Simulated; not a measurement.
# La2PdP4, BLYP: a self-consistent calculation at fixed positions

Program: an electronic-structure code (development build), plane waves with its own PAW datasets. The cell is a known structure type with other elements put in, then strained and with its atoms displaced. It was generated, and needn't be a real material.

## Input

Lengths are in Å, energies in eV and positions fractional. Keys for the starting density, mixing and convergence are left out.

```yaml
crystal:
  lattice:
    - [0.002364, 4.563573, -0.009342]
    - [4.558302, 0.002364, 0.02235]
    - [2.245554, 2.297506, -7.101821]
  atoms:
    - { symbol: La, position: [0.357539, 0.347751, 0.311422] }
    - { symbol: La, position: [0.648985, 0.669135, 0.698678] }
    - { symbol: Pd, position: [0.025721, 0.010689, 0.99656] }
    - { symbol: P, position: [0.490232, 0.99066, 0.001651] }
    - { symbol: P, position: [0.988084, 0.450432, 0.012193] }
    - { symbol: P, position: [0.741079, 0.263487, 0.514296] }
    - { symbol: P, position: [0.275257, 0.741731, 0.499432] }
kpoints:
  mp_grid: { grid: [4, 4, 3], shift: [0.5, 0.0, 0.5] }
magnetization:
  spin_polarized: false
scf:
  occupations: { method: gaussian, width: 0.0337 }
  lower_state_search: "off"
hamiltonian:
  pseudopotentials: { kind: paw }
  xc: blyp
basis:
  ecutwfc: 420
```

## Result

- Free energy: -22565.8110 eV per cell, -3223.6873 eV per atom (its zero depends on the PAW datasets)
- Energy extrapolated to zero smearing: -22565.8091 eV per cell
- Valence electrons: 60
- k-points at the start of the run: 24
- Spin: not polarised

Electrons near each atom are the smooth valence density's integral over a sphere (radii in Å: La 1.40, Pd 1.40, P 1.39). The spheres may overlap, only waves up to 11 Å⁻¹ are summed, and the values aren't ionic charges.

| Atom | Electrons |
|---|---|
| La 1 | 8.48 |
| La 2 | 8.50 |
| Pd 3 | 17.83 |
| P 4 | 4.79 |
| P 5 | 4.95 |
| P 6 | 4.73 |
| P 7 | 4.74 |

Long-wave Fourier components of the smooth valence density, as its integral over the cell times exp(-iG·r), in electrons:

| h k l | d, Å | Re | Im |
|---|---|---|---|
| 0 0 1 | 7.108 | 10.1 | 0.56 |
| 0 1 0 | 4.353 | 7.15 | -1.36 |
| 1 0 1 | 4.350 | 7.74 | -1.85 |
| 1 0 0 | 4.340 | 5.58 | -2.08 |
| 0 1 1 | 4.328 | 7.28 | -0.60 |
| 0 0 2 | 3.554 | 14.9 | 0.21 |
| 0 1 -1 | 3.301 | 21.8 | -1.99 |
| 1 0 2 | 3.294 | 21.4 | -2.50 |
| 1 0 -1 | 3.280 | 21.8 | -1.99 |
| 0 1 2 | 3.269 | 20.5 | -1.51 |
| 1 1 1 | 3.227 | 12.7 | -3.98 |
| 1 -1 0 | 3.223 | 12.9 | -0.20 |
| 1 -1 1 | 2.946 | 8.18 | -0.56 |
| 1 1 0 | 2.943 | 8.69 | -3.60 |

This state isn't known to be the ground state.
